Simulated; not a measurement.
# Hg2Cs4Se4, a composed functional: a self-consistent calculation at fixed positions

Program: an electronic-structure code (development build), plane waves with its own PAW datasets. The cell is strained, with displaced atoms. It was generated, and needn't be a real material.

## Input

Lengths are in Å, energies in eV and positions fractional. Keys for the starting density, mixing and convergence are left out.

```yaml
crystal:
  lattice:
    - [8.159132, 0.008665, -0.110437]
    - [0.010936, 10.328339, -0.072894]
    - [-0.063567, -0.033244, 4.711668]
  atoms:
    - { symbol: Hg, position: [0.515527, 0.503504, 0.987652] }
    - { symbol: Hg, position: [0.004291, 0.005212, 0.003287] }
    - { symbol: Cs, position: [0.386121, 0.829845, 0.501915] }
    - { symbol: Cs, position: [0.612871, 0.175539, 0.510108] }
    - { symbol: Cs, position: [0.903013, 0.654351, 0.520125] }
    - { symbol: Cs, position: [0.099642, 0.331455, 0.493123] }
    - { symbol: Se, position: [0.229461, 0.589034, 0.981599] }
    - { symbol: Se, position: [0.767292, 0.404084, 0.006695] }
    - { symbol: Se, position: [0.734797, 0.911463, 0.012748] }
    - { symbol: Se, position: [0.279881, 0.096672, 0.001985] }
kpoints:
  mp_grid: { grid: [3, 2, 4], shift: [0.5, 0.5, 0.5] }
magnetization:
  spin_polarized: false
scf:
  occupations: { method: fermi_dirac }
  lower_state_search: "off"
hamiltonian:
  pseudopotentials: { kind: paw }
  xc: { exchange: pbe, correlation: vwn5 }
basis:
  ecutwfc: 420
```

## Result

- Free energy: -72797.1106 eV per cell, -7279.7111 eV per atom (its zero depends on the PAW datasets)
- Energy extrapolated to zero smearing: -72797.1106 eV per cell
- Valence electrons: 140
- k-points at the start of the run: 12
- Spin: not polarised

Electrons near each atom are the smooth valence density's integral over a sphere (radii in Å: Hg 1.40, Cs 1.40, Se 1.40). The spheres may overlap, only waves up to 11 Å⁻¹ are summed, and the values aren't ionic charges.

| Atom | Electrons |
|---|---|
| Hg 1 | 18.75 |
| Hg 2 | 18.70 |
| Cs 3 | 6.72 |
| Cs 4 | 6.73 |
| Cs 5 | 6.72 |
| Cs 6 | 6.72 |
| Se 7 | 15.06 |
| Se 8 | 15.23 |
| Se 9 | 15.08 |
| Se 10 | 15.08 |

Long-wave Fourier components of the smooth valence density, as its integral over the cell times exp(-iG·r), in electrons:

| h k l | d, Å | Re | Im |
|---|---|---|---|
| 0 1 0 | 10.328 | -0.98 | -1.92 |
| 1 0 0 | 8.157 | 0.28 | 1.37 |
| 1 1 0 | 6.407 | 19.5 | -1.81 |
| 1 -1 0 | 6.395 | 17.2 | -1.55 |
| 0 2 0 | 5.164 | 43.9 | -2.18 |
| 0 0 1 | 4.710 | 64.8 | 1.54 |
| 1 2 0 | 4.367 | -37.0 | 1.88 |
| 1 -2 0 | 4.359 | 38.2 | 1.54 |
| 0 1 -1 | 4.308 | 1.85 | 2.55 |
| 0 1 1 | 4.263 | -0.51 | -4.39 |
| 1 0 -1 | 4.127 | -3.16 | 2.58 |
| 2 0 0 | 4.078 | -15.7 | -2.02 |
| 1 0 1 | 4.032 | 1.15 | 0.21 |
| 1 1 -1 | 3.850 | 31.7 | -2.48 |

This state isn't known to be the ground state.
